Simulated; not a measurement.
# CdO4BaTi, PBE +U: a self-consistent calculation at fixed positions

Program: an electronic-structure code (development build), plane waves with its own PAW datasets. The cell is a stack of two films. It was generated, and needn't be a real material.

## Input

Lengths are in Å, energies in eV and positions fractional. Keys for the starting density, mixing and convergence are left out.

```yaml
crystal:
  lattice:
    - [3.748983, -0.001326, -0.009744]
    - [-0.00133, 3.800777, 0.037569]
    - [-0.019562, 0.075181, 7.454001]
  atoms:
    - { symbol: Cd, position: [0.30997, 0.587903, 0.127021] }
    - { symbol: O, position: [0.830336, 0.112947, 0.136629] }
    - { symbol: Ba, position: [0.026367, 0.673549, 0.765908] }
    - { symbol: Ti, position: [0.509756, 0.172953, 0.44928] }
    - { symbol: O, position: [0.999912, 0.152434, 0.428737] }
    - { symbol: O, position: [0.490551, 0.65529, 0.428334] }
    - { symbol: O, position: [0.501133, 0.146426, 0.748786] }
kpoints:
  mp_grid: { grid: [5, 5, 3], shift: [0.5, 0.5, 0.5] }
magnetization:
  spin_polarized: true
scf:
  occupations: { method: fermi_dirac }
hamiltonian:
  pseudopotentials: { kind: paw }
  xc: pbe
  hubbard:
    projectors: all-electron-ortho-atomic
    sites: [{ species: Ti, l: d, u_eff: 4.89 }]
basis:
  ecutwfc: 420
```

## Result

- Free energy: -18971.9562 eV per cell, -2710.2795 eV per atom (its zero depends on the PAW datasets)
- Energy extrapolated to zero smearing: -18971.9385 eV per cell
- Valence electrons: 66
- k-points at the start of the run: 38
- Spin: collinear, with every site's spin moment under 0.01 μB

Electrons near each atom are the smooth valence density's integral over a sphere (radii in Å: Cd 1.40, O 0.95, Ba 1.40, Ti 1.40). The spheres may overlap, only waves up to 11 Å⁻¹ are summed, and the values aren't ionic charges.

| Atom | Electrons |
|---|---|
| Cd 1 | 18.50 |
| O 2 | 5.39 |
| Ba 3 | 7.45 |
| Ti 4 | 11.84 |
| O 5 | 5.74 |
| O 6 | 5.76 |
| O 7 | 5.60 |

Eigenvalues of the Hubbard occupation matrices (spin up; spin down):

- Ti 4 3d: 0.14 0.17 0.20 0.25 0.32; 0.14 0.17 0.20 0.25 0.32

Long-wave Fourier components of the smooth valence density, as its integral over the cell times exp(-iG·r), in electrons:

| h k l | d, Å | Re | Im |
|---|---|---|---|
| 0 0 1 | 7.453 | -3.18 | -12.1 |
| 0 1 0 | 3.800 | -4.38 | -2.33 |
| 1 0 0 | 3.749 | -11.6 | -10.2 |
| 0 0 2 | 3.726 | 2.06 | -6.39 |
| 0 1 1 | 3.413 | -8.74 | 16.1 |
| 0 1 -1 | 3.358 | -11.0 | 4.04 |
| 1 0 -1 | 3.356 | 11.2 | -10.4 |
| 1 0 1 | 3.342 | -0.21 | -3.22 |
| 0 1 2 | 2.688 | 7.67 | 5.53 |
| 1 -1 0 | 2.670 | -5.99 | 12.2 |
| 1 1 0 | 2.668 | 12.7 | 13.9 |
| 1 0 -2 | 2.650 | 4.20 | 0.91 |
| 1 0 2 | 2.636 | -11.5 | -0.30 |
| 0 1 -2 | 2.635 | -5.64 | -12.2 |

This state isn't known to be the ground state.
